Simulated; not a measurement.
# Hf2Cd2I2Se4, BLYP: a self-consistent calculation at fixed positions

Program: an electronic-structure code (development build), plane waves with its own PAW datasets. The cell is a known structure type with other elements put in, then strained and with its atoms displaced. It was generated, and needn't be a real material.

## Input

Lengths are in Å, energies in eV and positions fractional. Keys for the starting density, mixing and convergence are left out.

```yaml
crystal:
  lattice:
    - [-0.001766, 4.199663, 0.032963]
    - [6.676103, -2.102709, 0.076844]
    - [0.013742, -0.080207, -10.089781]
  atoms:
    - { symbol: Hf, position: [0.272663, 0.587436, 0.307466] }
    - { symbol: Hf, position: [0.688544, 0.419509, 0.682197] }
    - { symbol: Cd, position: [0.980311, 0.996383, 0.499343] }
    - { symbol: Cd, position: [0.001715, 0.990206, 0.003347] }
    - { symbol: I, position: [0.3764, 0.737122, 0.922948] }
    - { symbol: I, position: [0.636254, 0.273235, 0.07278] }
    - { symbol: Se, position: [0.896638, 0.845795, 0.257515] }
    - { symbol: Se, position: [0.081763, 0.165902, 0.735794] }
    - { symbol: Se, position: [0.386939, 0.690719, 0.566186] }
    - { symbol: Se, position: [0.634563, 0.292763, 0.437426] }
kpoints:
  mp_grid: { grid: [5, 3, 2], shift: [0.0, 0.5, 0.5] }
magnetization:
  spin_polarized: false
scf:
  occupations: { method: fermi_dirac, width: 0.0185 }
  lower_state_search: "off"
hamiltonian:
  pseudopotentials: { kind: paw }
  xc: blyp
basis:
  ecutwfc: 420
```

## Result

- Free energy: -85017.4671 eV per cell, -8501.7467 eV per atom (its zero depends on the PAW datasets)
- Energy extrapolated to zero smearing: -85017.4605 eV per cell
- Valence electrons: 190
- k-points at the start of the run: 15
- Spin: not polarised

Electrons near each atom are the smooth valence density's integral over a sphere (radii in Å: Hf 1.40, Cd 1.40, I 1.40, Se 1.40). The spheres may overlap, only waves up to 11 Å⁻¹ are summed, and the values aren't ionic charges.

| Atom | Electrons |
|---|---|
| Hf 1 | 23.69 |
| Hf 2 | 23.76 |
| Cd 3 | 18.70 |
| Cd 4 | 18.76 |
| I 5 | 15.15 |
| I 6 | 15.13 |
| Se 7 | 15.12 |
| Se 8 | 15.11 |
| Se 9 | 15.08 |
| Se 10 | 15.08 |

Long-wave Fourier components of the smooth valence density, as its integral over the cell times exp(-iG·r), in electrons:

| h k l | d, Å | Re | Im |
|---|---|---|---|
| 0 0 1 | 10.088 | -20.7 | -0.43 |
| 0 1 0 | 6.675 | -1.10 | 1.43 |
| 0 1 -1 | 5.600 | -2.10 | 3.60 |
| 0 1 1 | 5.535 | 40.4 | 0.48 |
| 0 0 2 | 5.044 | 11.3 | -3.74 |
| 0 1 -2 | 4.049 | 55.0 | -3.54 |
| 1 -1 0 | 4.007 | 16.7 | 2.83 |
| 1 0 0 | 4.005 | 6.81 | 3.82 |
| 0 1 2 | 4.000 | 15.1 | 1.62 |
| 1 0 -1 | 3.747 | 10.6 | 1.76 |
| 1 -1 -1 | 3.738 | -8.88 | -6.87 |
| 1 -1 1 | 3.709 | 5.73 | 2.01 |
| 1 0 1 | 3.698 | -1.94 | -7.70 |
| 0 0 3 | 3.363 | 34.3 | 3.01 |

This state isn't known to be the ground state.
